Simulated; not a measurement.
# Ru2N2, PBE: a self-consistent calculation at fixed positions

Program: an electronic-structure code (development build), plane waves with its own PAW datasets. The cell is a known structure type with other elements put in, at an estimated volume. It was generated, and needn't be a real material.

## Input

Lengths are in Å, energies in eV and positions fractional. Keys for the starting density, mixing and convergence are left out.

```yaml
crystal:
  lattice:
    - [4.36469128, 2.18234564, 2.18234564]
    - [2.18234564, 4.36469128, 2.18234564]
    - [2.18234564, 2.18234564, 4.36469128]
  atoms:
    - { symbol: Ru, position: [0.0, 0.0, 0.0], spin: 5.0 }
    - { symbol: Ru, position: [0.5, 0.5, 0.5], spin: -5.0 }
    - { symbol: "N", position: [0.25, 0.25, 0.25] }
    - { symbol: "N", position: [0.75, 0.75, 0.75] }
kpoints:
  mp_grid: { grid: [7, 7, 7], shift: [0.5, 0.5, 0.5] }
magnetization:
  spin_polarized: true
scf:
  occupations: { method: gaussian, width: 0.011 }
hamiltonian:
  pseudopotentials: { kind: paw }
  xc: pbe
basis:
  ecutwfc: 420
```

## Result

- Free energy: -12521.6493 eV per cell, -3130.4123 eV per atom (its zero depends on the PAW datasets)
- Energy extrapolated to zero smearing: -12521.6492 eV per cell
- Valence electrons: 42
- k-points at the start of the run: 44
- Spin: collinear
- Total spin moment of the cell: about 2.1 μB

Electrons near each atom are the smooth valence density's integral over a sphere (radii in Å: Ru 1.40, N 1.02). The spheres may overlap, only waves up to 11 Å⁻¹ are summed, and the values aren't ionic charges. The spin moments are the program's own, from other spheres that don't overlap.

| Atom | Electrons | Spin moment, μB |
|---|---|---|
| Ru 1 | 15.27 | 0.76 |
| Ru 2 | 15.27 | 0.76 |
| N 3 | 4.88 | 0.13 |
| N 4 | 4.88 | 0.13 |

Long-wave Fourier components of the smooth valence density, as its integral over the cell times exp(-iG·r), in electrons:

| h k l | d, Å | Re | Im |
|---|---|---|---|
| 2 2 2 | 2.520 | 10.4 | 0.00 |
| 0 1 1 | 2.520 | 10.4 | 0.00 |
| 1 0 1 | 2.520 | 10.4 | 0.00 |
| 1 1 0 | 2.520 | 10.4 | 0.00 |
| 1 1 2 | 2.182 | 17.9 | 0.00 |
| 1 2 1 | 2.182 | 17.9 | 0.00 |
| 2 1 1 | 2.182 | 17.9 | 0.00 |
| 2 3 3 | 1.543 | 9.00 | 0.00 |
| 0 1 -1 | 1.543 | 9.00 | 0.00 |
| 1 0 -1 | 1.543 | 9.00 | 0.00 |
| 1 -1 0 | 1.543 | 9.00 | 0.00 |
| 3 2 3 | 1.543 | 9.00 | 0.00 |
| 3 3 2 | 1.543 | 9.00 | 0.00 |
| 2 3 1 | 1.316 | 2.78 | 0.00 |

This state isn't known to be the ground state.
